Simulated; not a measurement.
# TbRu3B2, a composed functional: a self-consistent calculation at fixed positions

Program: an electronic-structure code (development build), plane waves with its own PAW datasets. The cell is strained, with displaced atoms. It was generated, and needn't be a real material.

## Input

Lengths are in Å, energies in eV and positions fractional. Keys for the starting density, mixing and convergence are left out.

```yaml
crystal:
  lattice:
    - [5.373004, -0.02999, 0.072805]
    - [-2.712475, 4.684556, -0.035411]
    - [0.039881, 0.000627, 3.044801]
  atoms:
    - { symbol: Tb, position: [0.016524, 0.043746, 0.980363] }
    - { symbol: Ru, position: [0.504923, 0.017658, 0.500533] }
    - { symbol: Ru, position: [0.497762, 0.500474, 0.508016] }
    - { symbol: Ru, position: [0.991003, 0.487542, 0.4699] }
    - { symbol: B, position: [0.37077, 0.689307, 0.995922] }
    - { symbol: B, position: [0.663605, 0.34794, 0.02466] }
kpoints:
  mp_grid: { grid: [4, 4, 6], shift: [0.0, 0.0, 0.0] }
magnetization:
  spin_polarized: false
scf:
  occupations: { method: fermi_dirac }
hamiltonian:
  pseudopotentials: { kind: paw }
  xc: { exchange: r2scan, correlation: pbesol }
basis:
  ecutwfc: 500
```

## Result

- Free energy: -27974.3010 eV per cell, -4662.3835 eV per atom (its zero depends on the PAW datasets)
- Energy extrapolated to zero smearing: -27974.2379 eV per cell
- Valence electrons: 73
- k-points at the start of the run: 52
- Spin: not polarised

Electrons near each atom are the smooth valence density's integral over a sphere (radii in Å: Tb 1.40, Ru 1.40, B 1.15). The spheres may overlap, only waves up to 11 Å⁻¹ are summed, and the values aren't ionic charges.

| Atom | Electrons |
|---|---|
| Tb 1 | 16.96 |
| Ru 2 | 15.67 |
| Ru 3 | 15.76 |
| Ru 4 | 15.59 |
| B 5 | 3.19 |
| B 6 | 3.38 |

Long-wave Fourier components of the smooth valence density, as its integral over the cell times exp(-iG·r), in electrons:

| h k l | d, Å | Re | Im |
|---|---|---|---|
| 1 -1 0 | 4.679 | 0.19 | 2.03 |
| 0 1 0 | 4.669 | -0.52 | -6.27 |
| 1 0 0 | 4.634 | -0.55 | -0.32 |
| 0 0 1 | 3.044 | -14.8 | -0.09 |
| 1 -2 0 | 2.706 | 3.09 | 2.17 |
| 2 -1 0 | 2.686 | 3.89 | 0.30 |
| 1 1 0 | 2.680 | 3.30 | -4.28 |
| 1 -1 1 | 2.579 | 16.8 | 5.32 |
| 1 0 1 | 2.572 | 17.5 | -2.20 |
| 0 1 1 | 2.551 | 16.7 | 1.39 |
| 0 1 -1 | 2.549 | 16.6 | -3.50 |
| 1 -1 -1 | 2.525 | 17.2 | -1.19 |
| 1 0 -1 | 2.517 | 16.4 | -0.80 |
| 2 -2 0 | 2.339 | 29.3 | 4.18 |

This state isn't known to be the ground state.
